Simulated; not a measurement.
# Be2O2, a composed functional: a self-consistent calculation at fixed positions

Program: an electronic-structure code (development build), plane waves with its own PAW datasets. The cell matches entry 9014411 of the Crystallography Open Database, at 0.974 times its volume per atom.

## Input

Lengths are in Å, energies in eV and positions fractional. Keys for the starting density, mixing and convergence are left out.

```yaml
crystal:
  lattice:
    - [2.67452791, 0.0, 0.0]
    - [-1.33726395, 2.31621273, 0.0]
    - [0.0, 0.0, 4.33903323]
  atoms:
    - { symbol: Be, position: [0.33333, 0.66667, 0.0] }
    - { symbol: Be, position: [0.66666, 0.33333, 0.5] }
    - { symbol: O, position: [0.33333, 0.66667, 0.3771] }
    - { symbol: O, position: [0.66666, 0.33333, 0.8771] }
kpoints:
  mp_grid: { grid: [8, 8, 4], shift: [0.0, 0.0, 0.0] }
magnetization:
  spin_polarized: false
scf:
  occupations: { method: fermi_dirac }
  lower_state_search: "off"
hamiltonian:
  pseudopotentials: { kind: paw }
  xc: { exchange: slater, correlation: pbe }
basis:
  ecutwfc: 420
```

## Result

- Free energy: -1271.3044 eV per cell, -317.8261 eV per atom (its zero depends on the PAW datasets)
- Energy extrapolated to zero smearing: -1271.3044 eV per cell
- Valence electrons: 16
- k-points at the start of the run: 30
- Spin: not polarised

Electrons near each atom are the smooth valence density's integral over a sphere (radii in Å: Be 1.31, O 0.95). The spheres may overlap, only waves up to 11 Å⁻¹ are summed, and the values aren't ionic charges.

| Atom | Electrons |
|---|---|
| Be 1 | 4.64 |
| Be 2 | 4.64 |
| O 3 | 5.88 |
| O 4 | 5.88 |

Long-wave Fourier components of the smooth valence density, as its integral over the cell times exp(-iG·r), in electrons:

| h k l | d, Å | Re | Im |
|---|---|---|---|
| 1 0 0 | 2.316 | -3.89 | 0.00 |
| 0 1 0 | 2.316 | -3.89 | 0.00 |
| 1 -1 0 | 2.316 | -3.89 | 0.00 |
| 0 0 2 | 2.170 | 0.53 | 6.77 |
| 1 0 1 | 2.043 | -3.78 | 3.66 |
| 1 0 -1 | 2.043 | 3.78 | 3.66 |
| 0 1 1 | 2.043 | 3.78 | -3.66 |
| 0 1 -1 | 2.043 | -3.78 | -3.66 |
| 1 -1 1 | 2.043 | 3.78 | -3.66 |
| 1 -1 -1 | 2.043 | -3.78 | -3.66 |
| 0 1 2 | 1.583 | -0.05 | -2.01 |
| 0 1 -2 | 1.583 | -0.05 | 2.01 |
| 1 0 2 | 1.583 | -0.05 | -2.01 |
| 1 0 -2 | 1.583 | -0.05 | 2.01 |

This state isn't known to be the ground state.
